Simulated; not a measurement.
# Pd2Sb2, PBE: a self-consistent calculation at fixed positions

Program: an electronic-structure code (development build), plane waves with its own PAW datasets. The cell matches entry 9008907 of the Crystallography Open Database, at 0.980 times its volume per atom.

## Input

Lengths are in Å, energies in eV and positions fractional. Keys for the starting density, mixing and convergence are left out.

```yaml
crystal:
  lattice:
    - [2.021006, 3.500483, 0.0]
    - [-2.021006, 3.500483, 0.0]
    - [0.0, 0.0, 5.543616]
  atoms:
    - { symbol: Pd, position: [0.0, 0.0, 0.0] }
    - { symbol: Pd, position: [0.0, 0.0, 0.5] }
    - { symbol: Sb, position: [0.33333, 0.33334, 0.25] }
    - { symbol: Sb, position: [0.66666, 0.66667, 0.75] }
kpoints:
  mp_grid: { grid: [5, 5, 3], shift: [0.0, 0.0, 0.0] }
magnetization:
  spin_polarized: false
scf:
  occupations: { method: fermi_dirac, width: 0.123 }
  lower_state_search: "off"
hamiltonian:
  pseudopotentials: { kind: paw }
  xc: pbe
basis:
  ecutwfc: 420
```

## Result

- Free energy: -26916.2281 eV per cell, -6729.0570 eV per atom (its zero depends on the PAW datasets)
- Energy extrapolated to zero smearing: -26916.1793 eV per cell
- Valence electrons: 66
- k-points at the start of the run: 10
- Spin: not polarised

Electrons near each atom are the smooth valence density's integral over a sphere (radii in Å: Pd 1.40, Sb 1.40). The spheres may overlap, only waves up to 11 Å⁻¹ are summed, and the values aren't ionic charges.

| Atom | Electrons |
|---|---|
| Pd 1 | 17.53 |
| Pd 2 | 17.53 |
| Sb 3 | 13.17 |
| Sb 4 | 13.17 |

Long-wave Fourier components of the smooth valence density, as its integral over the cell times exp(-iG·r), in electrons:

| h k l | d, Å | Re | Im |
|---|---|---|---|
| 0 1 0 | 3.501 | 16.0 | 0.00 |
| 1 0 0 | 3.501 | 16.0 | 0.00 |
| 1 1 0 | 3.501 | 16.0 | 0.00 |
| 0 1 1 | 2.960 | -15.1 | 0.00 |
| 0 1 -1 | 2.960 | 15.1 | 0.00 |
| 1 0 1 | 2.960 | -15.1 | 0.00 |
| 1 0 -1 | 2.960 | 15.1 | 0.00 |
| 1 1 1 | 2.960 | 15.1 | 0.00 |
| 1 1 -1 | 2.960 | -15.1 | 0.00 |
| 0 0 2 | 2.772 | 5.30 | 0.00 |
| 0 1 2 | 2.173 | 23.1 | 0.00 |
| 0 1 -2 | 2.173 | 23.1 | 0.00 |
| 1 0 2 | 2.173 | 23.1 | 0.00 |
| 1 0 -2 | 2.173 | 23.1 | 0.00 |

This state isn't known to be the ground state.
